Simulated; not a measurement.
# Cr2I4, a composed functional: a self-consistent calculation at fixed positions

Program: an electronic-structure code (development build), plane waves with its own PAW datasets. The cell is a known structure type with other elements put in, then strained and with its atoms displaced. It was generated, and needn't be a real material.

## Input

Lengths are in Å, energies in eV and positions fractional. Keys for the starting density, mixing and convergence are left out.

```yaml
crystal:
  lattice:
    - [0.155447, 6.380708, 0.024493]
    - [7.54583, -2.998646, 0.096816]
    - [3.200043, 0.055086, -7.187679]
  atoms:
    - { symbol: Cr, position: [0.820068, 0.637844, 0.636251] }
    - { symbol: Cr, position: [0.184875, 0.361646, 0.368043] }
    - { symbol: I, position: [0.161187, 0.296337, 0.902696] }
    - { symbol: I, position: [0.85556, 0.702365, 0.10892] }
    - { symbol: I, position: [0.510912, 0.046865, 0.730708] }
    - { symbol: I, position: [0.49046, 0.946202, 0.255326] }
kpoints:
  mp_grid: { grid: [3, 3, 3], shift: [0.5, 0.5, 0.5] }
magnetization:
  spin_polarized: false
scf:
  occupations: { method: fermi_dirac }
  lower_state_search: "off"
hamiltonian:
  pseudopotentials: { kind: paw }
  xc: { exchange: { rpw86: 0.73, rpbe: 0.27 }, correlation: pbe }
basis:
  ecutwfc: 420
```

## Result

- Free energy: -36994.3393 eV per cell, -6165.7232 eV per atom (its zero depends on the PAW datasets)
- Energy extrapolated to zero smearing: -36993.6945 eV per cell
- Valence electrons: 96
- k-points at the start of the run: 14
- Spin: not polarised

Electrons near each atom are the smooth valence density's integral over a sphere (radii in Å: Cr 1.40, I 1.40). The spheres may overlap, only waves up to 11 Å⁻¹ are summed, and the values aren't ionic charges.

| Atom | Electrons |
|---|---|
| Cr 1 | 12.42 |
| Cr 2 | 12.42 |
| I 3 | 14.93 |
| I 4 | 14.93 |
| I 5 | 14.92 |
| I 6 | 14.92 |

Long-wave Fourier components of the smooth valence density, as its integral over the cell times exp(-iG·r), in electrons:

| h k l | d, Å | Re | Im |
|---|---|---|---|
| 0 0 1 | 7.233 | 5.44 | -0.78 |
| 0 1 0 | 7.003 | 3.89 | 0.56 |
| 0 1 1 | 6.459 | 14.0 | 0.17 |
| 1 0 0 | 5.910 | -2.57 | -0.91 |
| 1 -1 0 | 5.699 | -0.03 | -0.45 |
| 1 0 1 | 4.984 | 4.63 | -1.70 |
| 1 -1 -1 | 4.889 | -0.19 | -0.12 |
| 0 1 -1 | 4.262 | -8.80 | -0.31 |
| 1 0 -1 | 4.255 | 11.6 | -0.18 |
| 1 -1 1 | 4.154 | 17.1 | -0.14 |
| 1 1 1 | 3.973 | -3.31 | 0.26 |
| 0 1 2 | 3.899 | 14.0 | -4.50 |
| 1 1 0 | 3.856 | -65.7 | 1.01 |
| 1 -2 -1 | 3.800 | -6.41 | 1.25 |

This state isn't known to be the ground state.
